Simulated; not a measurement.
# Ru2Sn8Mg2, PBE: a self-consistent calculation at fixed positions

Program: an electronic-structure code (development build), plane waves with its own PAW datasets. The cell is a slab in vacuum. It was generated, and needn't be a real material.

## Input

Lengths are in Å, energies in eV and positions fractional. Keys for the starting density, mixing and convergence are left out.

```yaml
crystal:
  lattice:
    - [6.662845, 0.0, 0.0]
    - [-0.005816, -6.721852, 0.0]
    - [0.0, 0.0, 21.46229352]
  atoms:
    - { symbol: Ru, position: [0.696707, 0.715577, 0.39604341] }
    - { symbol: Ru, position: [0.201756, 0.186124, 0.40495025] }
    - { symbol: Sn, position: [0.33754, 0.540415, 0.6019711] }
    - { symbol: Sn, position: [0.867154, 0.356514, 0.60395659] }
    - { symbol: Sn, position: [0.040257, 0.843887, 0.60393821] }
    - { symbol: Sn, position: [0.544897, 0.019508, 0.59612487] }
    - { symbol: Sn, position: [0.83115, 0.340131, 0.45716621] }
    - { symbol: Sn, position: [0.348343, 0.535614, 0.46107555] }
    - { symbol: Sn, position: [0.552331, 0.028985, 0.45682601] }
    - { symbol: Sn, position: [0.046625, 0.847757, 0.45550729] }
    - { symbol: Mg, position: [0.696835, 0.707546, 0.52819511] }
    - { symbol: Mg, position: [0.204153, 0.188346, 0.52276554] }
kpoints:
  mp_grid: { grid: [3, 3, 1], shift: [0.5, 0.0, 0.0] }
magnetization:
  spin_polarized: false
scf:
  occupations: { method: cold, width: 0.161 }
  lower_state_search: "off"
hamiltonian:
  pseudopotentials: { kind: paw }
  xc: pbe
efield:
  axis: 3
  dipole_correction: true
basis:
  ecutwfc: 420
```

## Result

- Free energy: -63792.5972 eV per cell, -5316.0498 eV per atom (its zero depends on the PAW datasets)
- Energy extrapolated to zero smearing: -63792.6042 eV per cell
- Valence electrons: 164
- k-points at the start of the run: 5
- Spin: not polarised

Electrons near each atom are the smooth valence density's integral over a sphere (radii in Å: Ru 1.40, Sn 1.40, Mg 1.40). The spheres may overlap, only waves up to 11 Å⁻¹ are summed, and the values aren't ionic charges.

| Atom | Electrons |
|---|---|
| Ru 1 | 14.87 |
| Ru 2 | 14.96 |
| Sn 3 | 12.18 |
| Sn 4 | 12.12 |
| Sn 5 | 12.17 |
| Sn 6 | 12.18 |
| Sn 7 | 12.21 |
| Sn 8 | 12.25 |
| Sn 9 | 12.36 |
| Sn 10 | 12.27 |
| Mg 11 | 9.10 |
| Mg 12 | 9.16 |

Long-wave Fourier components of the smooth valence density, as the integral over the cell of the density times exp(-iG·r), in electrons:

| h k l | d, Å | Re | Im |
|---|---|---|---|
| 0 0 1 | 21.462 | -143 | 3.01 |
| 0 0 2 | 10.731 | 89.1 | -0.80 |
| 0 0 3 | 7.154 | -25.8 | -8.11 |
| 0 1 0 | 6.722 | 3.71 | 3.48 |
| 1 0 0 | 6.663 | 0.09 | -0.17 |
| 0 1 1 | 6.415 | -4.09 | -4.74 |
| 0 1 -1 | 6.415 | -3.06 | 0.07 |
| 1 0 1 | 6.363 | 1.84 | 2.45 |
| 1 0 -1 | 6.363 | -0.91 | -1.45 |
| 0 1 2 | 5.697 | 4.37 | 3.31 |
| 0 1 -2 | 5.697 | 1.72 | -4.10 |
| 1 0 2 | 5.660 | -3.43 | -3.61 |
| 1 0 -2 | 5.660 | -0.07 | 1.21 |
| 0 0 4 | 5.366 | -23.4 | 20.7 |

This state isn't known to be the ground state.
